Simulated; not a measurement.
# Mn2Sn2S4BrCl, r2SCAN: a self-consistent calculation at fixed positions

Program: an electronic-structure code (development build), plane waves with its own PAW datasets. The cell is a crystal's, with a point defect. It was generated, and needn't be a real material.

## Input

Lengths are in Å, energies in eV and positions fractional. Keys for the starting density, mixing and convergence are left out.

```yaml
crystal:
  lattice:
    - [-0.117362, 3.778133, 0.073353]
    - [6.051775, -2.082119, -0.189951]
    - [0.390156, -0.187647, -9.253075]
  atoms:
    - { symbol: Mn, position: [0.060418, 0.042686, 0.484404] }
    - { symbol: Sn, position: [0.308874, 0.600902, 0.782729] }
    - { symbol: Sn, position: [0.611397, 0.383707, 0.184118] }
    - { symbol: S, position: [0.918859, 0.818453, 0.773376] }
    - { symbol: S, position: [0.109758, 0.154626, 0.242941] }
    - { symbol: Br, position: [0.326821, 0.730074, 0.415562] }
    - { symbol: Cl, position: [0.686023, 0.253918, 0.552127] }
    - { symbol: S, position: [0.323336, 0.738732, 0.01865] }
    - { symbol: S, position: [0.617589, 0.253565, 0.943478] }
    - { symbol: Mn, position: [0.082279, 0.012499, 0.013342] }
kpoints:
  mp_grid: { grid: [5, 3, 2], shift: [0.0, 0.0, 0.0] }
magnetization:
  spin_polarized: false
scf:
  occupations: { method: fermi_dirac }
  lower_state_search: "off"
hamiltonian:
  pseudopotentials: { kind: paw }
  xc: r2scan
basis:
  ecutwfc: 500
```

## Result

- Free energy: -27383.5321 eV per cell, -2738.3532 eV per atom (its zero depends on the PAW datasets)
- Energy extrapolated to zero smearing: -27383.3660 eV per cell
- Valence electrons: 96
- k-points at the start of the run: 16
- Spin: not polarised

Electrons near each atom are the smooth valence density's integral over a sphere (radii in Å: Mn 1.40, Sn 1.40, S 1.32, Br 1.40, Cl 1.28). The spheres may overlap, only waves up to 11 Å⁻¹ are summed, and the values aren't ionic charges.

| Atom | Electrons |
|---|---|
| Mn 1 | 14.25 |
| Sn 2 | 12.51 |
| Sn 3 | 12.61 |
| S 4 | 5.59 |
| S 5 | 5.87 |
| Br 6 | 6.07 |
| Cl 7 | 6.24 |
| S 8 | 5.45 |
| S 9 | 5.45 |
| Mn 10 | 14.68 |

Long-wave Fourier components of the smooth valence density, as its integral over the cell times exp(-iG·r), in electrons:

| h k l | d, Å | Re | Im |
|---|---|---|---|
| 0 0 1 | 9.235 | 7.88 | -1.67 |
| 0 1 0 | 5.973 | 11.5 | -5.34 |
| 0 1 1 | 5.173 | -19.0 | -1.69 |
| 0 1 -1 | 4.871 | 10.6 | 6.10 |
| 0 0 2 | 4.618 | 13.3 | 0.42 |
| 0 1 2 | 3.776 | 19.5 | -3.52 |
| 1 -1 0 | 3.660 | 14.3 | -7.97 |
| 0 1 -2 | 3.542 | 39.7 | -7.94 |
| 1 0 0 | 3.534 | 8.18 | -13.2 |
| 1 -1 -1 | 3.470 | 12.9 | -0.41 |
| 1 -1 1 | 3.340 | -10.8 | -12.1 |
| 1 0 -1 | 3.317 | -9.24 | -3.54 |
| 1 0 1 | 3.284 | 1.06 | -1.15 |
| 0 0 3 | 3.078 | -12.1 | -8.20 |

This state isn't known to be the ground state.
